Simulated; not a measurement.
# Dy2Ag4In2, r2SCAN: a self-consistent calculation at fixed positions

Program: an electronic-structure code (development build), plane waves with its own PAW datasets. The cell matches entry 1509790 of the Crystallography Open Database, at 0.960 times its volume per atom.

## Input

Lengths are in Å, energies in eV and positions fractional. Keys for the starting density, mixing and convergence are left out.

```yaml
crystal:
  lattice:
    - [3.4087599, 6.81751981, 3.4087599]
    - [3.4087599, 0.0, 3.4087599]
    - [-3.4087599, 0.0, 3.4087599]
  atoms:
    - { symbol: Dy, position: [0.0, 0.0, 0.0], spin: 5.0 }
    - { symbol: Dy, position: [0.5, 0.0, 0.5], spin: -5.0 }
    - { symbol: Ag, position: [0.25, 0.25, 0.0] }
    - { symbol: Ag, position: [0.75, 0.25, 0.5] }
    - { symbol: Ag, position: [0.25, 0.75, 0.5] }
    - { symbol: Ag, position: [0.75, 0.75, 0.0] }
    - { symbol: In, position: [0.0, 0.5, 0.5] }
    - { symbol: In, position: [0.5, 0.5, 0.0] }
kpoints:
  mp_grid: { grid: [3, 5, 4], shift: [0.0, 0.0, 0.5] }
magnetization:
  spin_polarized: true
scf:
  occupations: { method: fermi_dirac }
hamiltonian:
  pseudopotentials: { kind: paw }
  xc: r2scan
basis:
  ecutwfc: 500
```

## Result

- Free energy: -62878.8001 eV per cell, -7859.8500 eV per atom (its zero depends on the PAW datasets)
- Energy extrapolated to zero smearing: -62878.7010 eV per cell
- Valence electrons: 142
- k-points at the start of the run: 30 (the crystal's symmetry wasn't imposed)
- Spin: collinear
- Total spin moment of the cell: about 0.0 μB

Electrons near each atom are the smooth valence density's integral over a sphere (radii in Å: Dy 1.40, Ag 1.40, In 1.40). The spheres may overlap, only waves up to 11 Å⁻¹ are summed, and the values aren't ionic charges. The spin moments are the program's own, from other spheres that don't overlap.

| Atom | Electrons | Spin moment, μB |
|---|---|---|
| Dy 1 | 17.87 | 4.78 |
| Dy 2 | 17.87 | -4.78 |
| Ag 3 | 18.21 | 0.00 |
| Ag 4 | 18.21 | 0.00 |
| Ag 5 | 18.21 | 0.00 |
| Ag 6 | 18.21 | 0.00 |
| In 7 | 11.56 | 0.00 |
| In 8 | 11.56 | 0.00 |

Long-wave Fourier components of the smooth valence density, as its integral over the cell times exp(-iG·r), in electrons:

| h k l | d, Å | Re | Im |
|---|---|---|---|
| 0 1 0 | 3.936 | 11.0 | 0.00 |
| 1 0 1 | 3.936 | 11.0 | 0.00 |
| 1 0 -1 | 3.936 | 11.0 | 0.00 |
| 2 1 0 | 3.936 | 11.0 | 0.00 |
| 2 0 0 | 3.409 | -10.9 | 0.00 |
| 1 1 1 | 3.409 | -10.9 | 0.00 |
| 1 1 -1 | 3.409 | -10.9 | 0.00 |
| 3 1 -1 | 2.410 | 74.7 | 0.00 |
| 1 -1 1 | 2.410 | 74.7 | 0.00 |
| 1 -1 -1 | 2.410 | 74.7 | 0.00 |
| 3 1 1 | 2.410 | 74.7 | 0.00 |
| 0 0 2 | 2.410 | 74.7 | 0.00 |
| 2 2 0 | 2.410 | 74.7 | 0.00 |
| 2 -1 0 | 2.056 | 7.98 | 0.00 |

This state isn't known to be the ground state. An open f shell has many self-consistent states, and a run often ends in a higher one.
